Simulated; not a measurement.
# FGe, a composed functional: a self-consistent calculation at fixed positions

Program: an electronic-structure code (development build), plane waves with its own PAW datasets. The cell is a known structure type with other elements put in, at an estimated volume. It was generated, and needn't be a real material.

## Input

Lengths are in Å, energies in eV and positions fractional. Keys for the starting density, mixing and convergence are left out.

```yaml
crystal:
  lattice:
    - [0.0, 2.493688, 2.493688]
    - [2.493688, 0.0, 2.493688]
    - [2.493688, 2.493688, 0.0]
  atoms:
    - { symbol: F, position: [0.5, 0.5, 0.5] }
    - { symbol: Ge, position: [0.0, 0.0, 0.0] }
kpoints:
  mp_grid: { grid: [4, 4, 4], shift: [0, 0, 0] }
magnetization:
  spin_polarized: false
scf:
  occupations: { method: fermi_dirac }
hamiltonian:
  pseudopotentials: { kind: paw }
  xc: { preset: r2scan0, exx: 0.324 }
basis:
  ecutwfc: 500
```

## Result

The hybrid ran on the mesh above. Its free energy and density were then corrected to a 6×6×6 mesh, by adding the change that an r2SCAN run showed between the two meshes.

- Free energy: -5108.5270 eV per cell, -2554.2635 eV per atom (its zero depends on the PAW datasets)
- Valence electrons: 21
- k-points at the start of the run: 8
- Spin: not polarised

Electrons near each atom are the smooth valence density's integral over a sphere (radii in Å: F 0.96, Ge 1.40). The spheres may overlap, only waves up to 11 Å⁻¹ are summed, and the values aren't ionic charges.

| Atom | Electrons |
|---|---|
| F 1 | 6.70 |
| Ge 2 | 12.36 |

Long-wave Fourier components of the smooth valence density, as its integral over the cell times exp(-iG·r), in electrons:

| h k l | d, Å | Re | Im |
|---|---|---|---|
| 0 0 1 | 2.880 | 3.96 | 0.00 |
| 0 1 0 | 2.880 | 3.96 | 0.00 |
| 1 0 0 | 2.880 | 3.96 | 0.00 |
| 1 1 1 | 2.880 | 3.96 | 0.00 |
| 0 1 1 | 2.494 | 13.5 | 0.00 |
| 1 0 1 | 2.494 | 13.5 | 0.00 |
| 1 1 0 | 2.494 | 13.5 | 0.00 |
| 0 1 -1 | 1.763 | 10.0 | 0.00 |
| 1 0 -1 | 1.763 | 10.0 | 0.00 |
| 1 1 2 | 1.763 | 10.0 | 0.00 |
| 1 -1 0 | 1.763 | 10.0 | 0.00 |
| 1 2 1 | 1.763 | 10.0 | 0.00 |
| 2 1 1 | 1.763 | 10.0 | 0.00 |
| 0 1 2 | 1.504 | 3.05 | 0.00 |

This state isn't known to be the ground state.
